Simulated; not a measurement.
# NdPd, PBE +U: a self-consistent calculation at fixed positions

Program: an electronic-structure code (development build), plane waves with its own PAW datasets. The cell is a known structure type with other elements put in, then strained and with its atoms displaced. It was generated, and needn't be a real material.

## Input

Lengths are in Å, energies in eV and positions fractional. Keys for the starting density, mixing and convergence are left out.

```yaml
crystal:
  lattice:
    - [3.49271, 0.018296, 0.011943]
    - [0.018296, 3.58496, -0.040224]
    - [0.011943, -0.040224, 3.533596]
  atoms:
    - { symbol: Nd, position: [0.529055, 0.534776, 0.502038], spin: 3.0 }
    - { symbol: Pd, position: [0.960823, 0.015547, 0.998163], spin: 1.0 }
kpoints:
  mp_grid: { grid: [5, 5, 5], shift: [0.5, 0.0, 0.0] }
magnetization:
  spin_polarized: true
scf:
  occupations: { method: fermi_dirac }
hamiltonian:
  pseudopotentials: { kind: paw }
  xc: pbe
  hubbard:
    projectors: atomic
    sites:
      - { species: Nd, l: f, u_eff: 4.08 }
      - { species: Pd, l: d, u_eff: 2.91 }
basis:
  ecutwfc: 420
```

## Result

- Free energy: -14304.0051 eV per cell, -7152.0026 eV per atom (its zero depends on the PAW datasets)
- Energy extrapolated to zero smearing: -14303.9730 eV per cell
- Valence electrons: 32
- k-points at the start of the run: 63
- Spin: collinear
- Total spin moment of the cell: about 3.3 μB

Electrons near each atom are the smooth valence density's integral over a sphere (radii in Å: Nd 1.40, Pd 1.40). The spheres may overlap, only waves up to 11 Å⁻¹ are summed, and the values aren't ionic charges. The spin moments are the program's own, from other spheres that don't overlap.

| Atom | Electrons | Spin moment, μB |
|---|---|---|
| Nd 1 | 11.55 | 3.09 |
| Pd 2 | 17.41 | 0.01 |

Long-wave Fourier components of the smooth valence density, as its integral over the cell times exp(-iG·r), in electrons:

| h k l | d, Å | Re | Im |
|---|---|---|---|
| 0 1 0 | 3.584 | 5.47 | 0.43 |
| 0 0 1 | 3.533 | 5.35 | 0.25 |
| 1 0 0 | 3.493 | 5.06 | 4.60 |
| 0 1 -1 | 2.545 | 15.0 | -2.14 |
| 1 1 0 | 2.514 | 14.4 | -0.48 |
| 1 0 1 | 2.492 | 14.3 | 1.55 |
| 1 -1 0 | 2.488 | 14.2 | 3.49 |
| 0 1 1 | 2.488 | 14.6 | -1.97 |
| 1 0 -1 | 2.475 | 14.3 | 1.45 |
| 1 1 -1 | 2.059 | 4.40 | 2.35 |
| 1 -1 1 | 2.054 | 3.75 | 2.58 |
| 1 1 1 | 2.038 | 4.38 | 2.55 |
| 1 -1 -1 | 2.015 | 3.76 | 2.26 |
| 0 2 0 | 1.792 | 8.05 | -2.12 |

This state isn't known to be the ground state. An open f shell has many self-consistent states, and a run often ends in a higher one.
